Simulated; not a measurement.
# Ru4Tb2Si4, PBE: a self-consistent calculation at fixed positions

Program: an electronic-structure code (development build), plane waves with its own PAW datasets. The cell is disordered. It was generated, and needn't be a real material.

## Input

Lengths are in Å, energies in eV and positions fractional. Keys for the starting density, mixing and convergence are left out.

```yaml
crystal:
  lattice:
    - [4.91772, -0.344874, -0.69403]
    - [0.448575, 6.057843, 0.231769]
    - [0.857141, -0.512194, 5.584133]
  atoms:
    - { symbol: Ru, position: [0.061088, 0.539119, 0.452023] }
    - { symbol: Ru, position: [0.083543, 0.685402, 0.025884] }
    - { symbol: Ru, position: [0.506186, 0.856006, 0.296831] }
    - { symbol: Ru, position: [0.694628, 0.50344, 0.783869] }
    - { symbol: Tb, position: [0.488867, 0.949999, 0.801207] }
    - { symbol: Tb, position: [0.941514, 0.141599, 0.137864] }
    - { symbol: Si, position: [0.324109, 0.207325, 0.460228] }
    - { symbol: Si, position: [0.609419, 0.453311, 0.328957] }
    - { symbol: Si, position: [0.250117, 0.353488, 0.825059] }
    - { symbol: Si, position: [0.923411, 0.170934, 0.646747] }
kpoints:
  mp_grid: { grid: [4, 3, 3], shift: [0.5, 0.5, 0.0] }
magnetization:
  spin_polarized: false
scf:
  occupations: { method: fermi_dirac }
  lower_state_search: "off"
hamiltonian:
  pseudopotentials: { kind: paw }
  xc: pbe
basis:
  ecutwfc: 420
```

## Result

- Free energy: -45933.6060 eV per cell, -4593.3606 eV per atom (its zero depends on the PAW datasets)
- Energy extrapolated to zero smearing: -45932.8374 eV per cell
- Valence electrons: 118
- k-points at the start of the run: 18
- Spin: not polarised

Electrons near each atom are the smooth valence density's integral over a sphere (radii in Å: Ru 1.40, Tb 1.40, Si 1.40). The spheres may overlap, only waves up to 11 Å⁻¹ are summed, and the values aren't ionic charges.

| Atom | Electrons |
|---|---|
| Ru 1 | 15.26 |
| Ru 2 | 15.08 |
| Ru 3 | 15.07 |
| Ru 4 | 15.25 |
| Tb 5 | 17.15 |
| Tb 6 | 17.19 |
| Si 7 | 4.22 |
| Si 8 | 3.66 |
| Si 9 | 4.10 |
| Si 10 | 3.90 |

Long-wave Fourier components of the smooth valence density, as its integral over the cell times exp(-iG·r), in electrons:

| h k l | d, Å | Re | Im |
|---|---|---|---|
| 0 1 0 | 6.074 | -0.82 | 11.2 |
| 0 0 1 | 5.667 | 10.4 | -1.45 |
| 1 0 0 | 4.978 | 4.13 | 3.78 |
| 0 1 -1 | 4.231 | 10.3 | 9.84 |
| 0 1 1 | 4.061 | 11.8 | -5.22 |
| 1 -1 0 | 3.851 | -28.7 | 9.80 |
| 1 1 0 | 3.849 | -12.8 | -13.8 |
| 1 0 1 | 3.774 | 0.37 | -14.3 |
| 1 0 -1 | 3.706 | 12.6 | 20.4 |
| 1 -1 1 | 3.247 | 22.0 | -2.65 |
| 1 1 -1 | 3.202 | 10.0 | 7.65 |
| 1 1 1 | 3.166 | 19.0 | -7.88 |
| 1 -1 -1 | 3.127 | -17.7 | -2.04 |
| 0 2 0 | 3.037 | 15.4 | -6.89 |

This state isn't known to be the ground state.
